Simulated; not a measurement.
# Cs2Cl4Ni2, LDA: a self-consistent calculation at fixed positions

Program: an electronic-structure code (development build), plane waves with its own PAW datasets. The cell is a known structure type with other elements put in, at an estimated volume. It was generated, and needn't be a real material.

## Input

Lengths are in Å, energies in eV and positions fractional. Keys for the starting density, mixing and convergence are left out.

```yaml
crystal:
  lattice:
    - [4.22890433, 0.0, 0.0]
    - [2.11445266, -9.28191258, 0.0]
    - [0.0, 0.0, -5.49691876]
  atoms:
    - { symbol: Cs, position: [0.583, 0.834, 0.75] }
    - { symbol: Cs, position: [0.417, 0.166, 0.25] }
    - { symbol: Cl, position: [0.2199, 0.5602, 0.75] }
    - { symbol: Cl, position: [0.7801, 0.4398, 0.25] }
    - { symbol: Ni, position: [0.8001, 0.3998, 0.75], spin: 2, spin_axis: [-0.65303, 0.62263, 0.43116] }
    - { symbol: Ni, position: [0.1999, 0.6002, 0.25], spin: 2, spin_axis: [0.71197, 0.21181, 0.66951] }
    - { symbol: Cl, position: [0.9295, 0.141, 0.75] }
    - { symbol: Cl, position: [0.0705, 0.859, 0.25] }
kpoints:
  mp_grid: { grid: [5, 2, 4], shift: [0.5, 0.5, 0.5] }
magnetization:
  noncollinear: true
  spin_orbit: false
scf:
  occupations: { method: fermi_dirac, width: 0.0226 }
hamiltonian:
  pseudopotentials: { kind: paw }
  xc: lda
basis:
  ecutwfc: 420
```

## Result

- Free energy: -26739.4510 eV per cell, -3342.4314 eV per atom (its zero depends on the PAW datasets)
- Energy extrapolated to zero smearing: -26739.4446 eV per cell
- Valence electrons: 82
- k-points at the start of the run: 10
- Spin: spinor wavefunctions
- Total spin moment of the cell: about (0.1, 1.2, 1.6) μB

Electrons near each atom are the smooth valence density's integral over a sphere (radii in Å: Cs 1.40, Cl 1.28, Ni 1.38). The spheres may overlap, only waves up to 11 Å⁻¹ are summed, and the values aren't ionic charges. The spin moments are the program's own, under a smooth weight round each atom that overlaps its neighbours', so an atom can show some of a neighbour's spin and they needn't add up to the total.

| Atom | Electrons | Spin moment (x, y, z), μB |
|---|---|---|
| Cs 1 | 6.67 | 0.00, 0.00, 0.00 |
| Cs 2 | 6.67 | 0.00, 0.00, 0.00 |
| Cl 3 | 6.13 | 0.00, 0.04, 0.05 |
| Cl 4 | 6.13 | 0.00, 0.04, 0.05 |
| Ni 5 | 17.09 | 0.04, 0.54, 0.71 |
| Ni 6 | 17.09 | 0.04, 0.54, 0.71 |
| Cl 7 | 6.18 | 0.00, 0.01, 0.01 |
| Cl 8 | 6.18 | 0.00, 0.01, 0.01 |

Long-wave Fourier components of the smooth valence density, as its integral over the cell times exp(-iG·r), in electrons:

| h k l | d, Å | Re | Im |
|---|---|---|---|
| 0 1 0 | 9.282 | -24.0 | 0.00 |
| 0 1 1 | 4.730 | 13.5 | 0.00 |
| 0 1 -1 | 4.730 | -13.5 | 0.00 |
| 0 2 0 | 4.641 | 9.80 | 0.00 |
| 1 0 0 | 4.123 | 11.8 | 0.00 |
| 1 1 0 | 4.123 | 11.8 | 0.00 |
| 0 2 1 | 3.546 | -20.3 | 0.00 |
| 0 2 -1 | 3.546 | 20.3 | 0.00 |
| 1 2 0 | 3.491 | -26.0 | 0.00 |
| 1 -1 0 | 3.491 | -26.0 | 0.00 |
| 1 0 1 | 3.298 | -26.1 | 0.00 |
| 1 0 -1 | 3.298 | 26.1 | 0.00 |
| 1 1 1 | 3.298 | 26.1 | 0.00 |
| 1 1 -1 | 3.298 | -26.1 | 0.00 |

This state isn't known to be the ground state.
